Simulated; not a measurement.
# N4Na2Lu2, r2SCAN: a self-consistent calculation at fixed positions

Program: an electronic-structure code (development build), plane waves with its own PAW datasets. The cell is a known structure type with other elements put in, at an estimated volume. It was generated, and needn't be a real material.

## Input

Lengths are in Å, energies in eV and positions fractional. Keys for the starting density, mixing and convergence are left out.

```yaml
crystal:
  lattice:
    - [3.054474, 0.0, 0.0]
    - [0.0, 6.771338, 0.0]
    - [0.0, 0.0, 5.112157]
  atoms:
    - { symbol: "N", position: [0.25, 0.172, 0.75] }
    - { symbol: "N", position: [0.75, 0.828, 0.25] }
    - { symbol: Na, position: [0.25, 0.133, 0.25] }
    - { symbol: Na, position: [0.75, 0.867, 0.75] }
    - { symbol: "N", position: [0.25, 0.582, 0.75] }
    - { symbol: "N", position: [0.75, 0.418, 0.25] }
    - { symbol: Lu, position: [0.25, 0.6265, 0.25] }
    - { symbol: Lu, position: [0.75, 0.3735, 0.75] }
kpoints:
  mp_grid: { grid: [6, 3, 4], shift: [0.5, 0.0, 0.5] }
magnetization:
  spin_polarized: false
scf:
  occupations: { method: fermi_dirac, width: 0.032 }
  lower_state_search: "off"
hamiltonian:
  pseudopotentials: { kind: paw }
  xc: r2scan
basis:
  ecutwfc: 500
```

## Result

- Free energy: -34005.8441 eV per cell, -4250.7305 eV per atom (its zero depends on the PAW datasets)
- Energy extrapolated to zero smearing: -34005.8365 eV per cell
- Valence electrons: 88
- k-points at the start of the run: 12
- Spin: not polarised

Electrons near each atom are the smooth valence density's integral over a sphere (radii in Å: N 1.02, Na 1.40, Lu 1.40). The spheres may overlap, only waves up to 11 Å⁻¹ are summed, and the values aren't ionic charges.

| Atom | Electrons |
|---|---|
| N 1 | 4.79 |
| N 2 | 4.79 |
| Na 3 | 8.41 |
| Na 4 | 8.41 |
| N 5 | 4.84 |
| N 6 | 4.84 |
| Lu 7 | 23.68 |
| Lu 8 | 23.68 |

Long-wave Fourier components of the smooth valence density, as its integral over the cell times exp(-iG·r), in electrons:

| h k l | d, Å | Re | Im |
|---|---|---|---|
| 0 1 0 | 6.771 | -24.6 | 0.00 |
| 0 1 1 | 4.080 | 20.7 | 0.00 |
| 0 1 -1 | 4.080 | -20.7 | 0.00 |
| 0 2 0 | 3.386 | -2.41 | 0.00 |
| 0 2 1 | 2.823 | -35.1 | 0.00 |
| 0 2 -1 | 2.823 | 35.1 | 0.00 |
| 1 1 0 | 2.784 | 11.2 | 0.00 |
| 1 -1 0 | 2.784 | -11.2 | 0.00 |
| 1 0 1 | 2.622 | -32.0 | 0.00 |
| 1 0 -1 | 2.622 | 32.0 | 0.00 |
| 0 0 2 | 2.556 | -55.3 | 0.00 |
| 1 1 1 | 2.445 | 10.5 | 0.00 |
| 1 1 -1 | 2.445 | -10.5 | 0.00 |
| 1 -1 1 | 2.445 | 10.5 | 0.00 |

This state isn't known to be the ground state.
